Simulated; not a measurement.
# Ni2Y2Ge4, a composed functional +U: a self-consistent calculation at fixed positions

Program: an electronic-structure code (development build), plane waves with its own PAW datasets. The cell is a known structure type with other elements put in, at an estimated volume. It was generated, and needn't be a real material.

## Input

Lengths are in Å, energies in eV and positions fractional. Keys for the starting density, mixing and convergence are left out.

```yaml
crystal:
  lattice:
    - [4.007982, 0.0, 0.0]
    - [2.003991, -4.839078, 0.0]
    - [0.0, 0.0, -6.780281]
  atoms:
    - { symbol: Ni, position: [0.78756, 0.42488, 0.75] }
    - { symbol: Ni, position: [0.21244, 0.57512, 0.25] }
    - { symbol: "Y", position: [0.06858, 0.86284, 0.75] }
    - { symbol: "Y", position: [0.93142, 0.13716, 0.25] }
    - { symbol: Ge, position: [0.35706, 0.28588, 0.95022] }
    - { symbol: Ge, position: [0.64294, 0.71412, 0.45022] }
    - { symbol: Ge, position: [0.64294, 0.71412, 0.04978] }
    - { symbol: Ge, position: [0.35706, 0.28588, 0.54978] }
kpoints:
  mp_grid: { grid: [5, 4, 3], shift: [0.5, 0.0, 0.0] }
magnetization:
  spin_polarized: false
scf:
  occupations: { method: gaussian, width: 0.1042 }
  lower_state_search: "off"
hamiltonian:
  pseudopotentials: { kind: paw }
  xc: { exchange: r2scan, correlation: pbe }
  hubbard:
    projectors: all-electron-ortho-atomic
    sites: [{ species: Ni, l: d, u_eff: 5.7 }]
basis:
  ecutwfc: 500
```

## Result

- Free energy: -36616.2240 eV per cell, -4577.0280 eV per atom (its zero depends on the PAW datasets)
- Energy extrapolated to zero smearing: -36616.2171 eV per cell
- Valence electrons: 114
- k-points at the start of the run: 22
- Spin: not polarised

Electrons near each atom are the smooth valence density's integral over a sphere (radii in Å: Ni 1.38, Y 1.40, Ge 1.40). The spheres may overlap, only waves up to 11 Å⁻¹ are summed, and the values aren't ionic charges.

| Atom | Electrons |
|---|---|
| Ni 1 | 18.08 |
| Ni 2 | 18.08 |
| Y 3 | 8.98 |
| Y 4 | 8.98 |
| Ge 5 | 13.12 |
| Ge 6 | 13.12 |
| Ge 7 | 13.12 |
| Ge 8 | 13.12 |

Eigenvalues of the Hubbard occupation matrices (for one spin):

- Ni 1 3d: 0.86 0.90 0.91 0.92 0.93
- Ni 2 3d: 0.86 0.90 0.91 0.92 0.93

Long-wave Fourier components of the smooth valence density, as its integral over the cell times exp(-iG·r), in electrons:

| h k l | d, Å | Re | Im |
|---|---|---|---|
| 0 1 0 | 4.839 | -29.0 | 0.00 |
| 0 1 1 | 3.939 | 16.8 | 0.00 |
| 0 1 -1 | 3.939 | -16.8 | 0.00 |
| 1 0 0 | 3.703 | -8.08 | 0.00 |
| 1 1 0 | 3.703 | -8.06 | 0.00 |
| 0 0 2 | 3.390 | -7.36 | 0.00 |
| 1 0 1 | 3.250 | -13.4 | 0.00 |
| 1 0 -1 | 3.250 | 13.4 | 0.00 |
| 1 1 1 | 3.250 | 13.4 | 0.00 |
| 1 1 -1 | 3.250 | -13.4 | 0.00 |
| 0 1 2 | 2.777 | 10.8 | 0.00 |
| 0 1 -2 | 2.777 | 10.8 | 0.00 |
| 1 2 0 | 2.513 | 17.3 | 0.00 |
| 1 -1 0 | 2.513 | 17.3 | 0.00 |

This state isn't known to be the ground state.
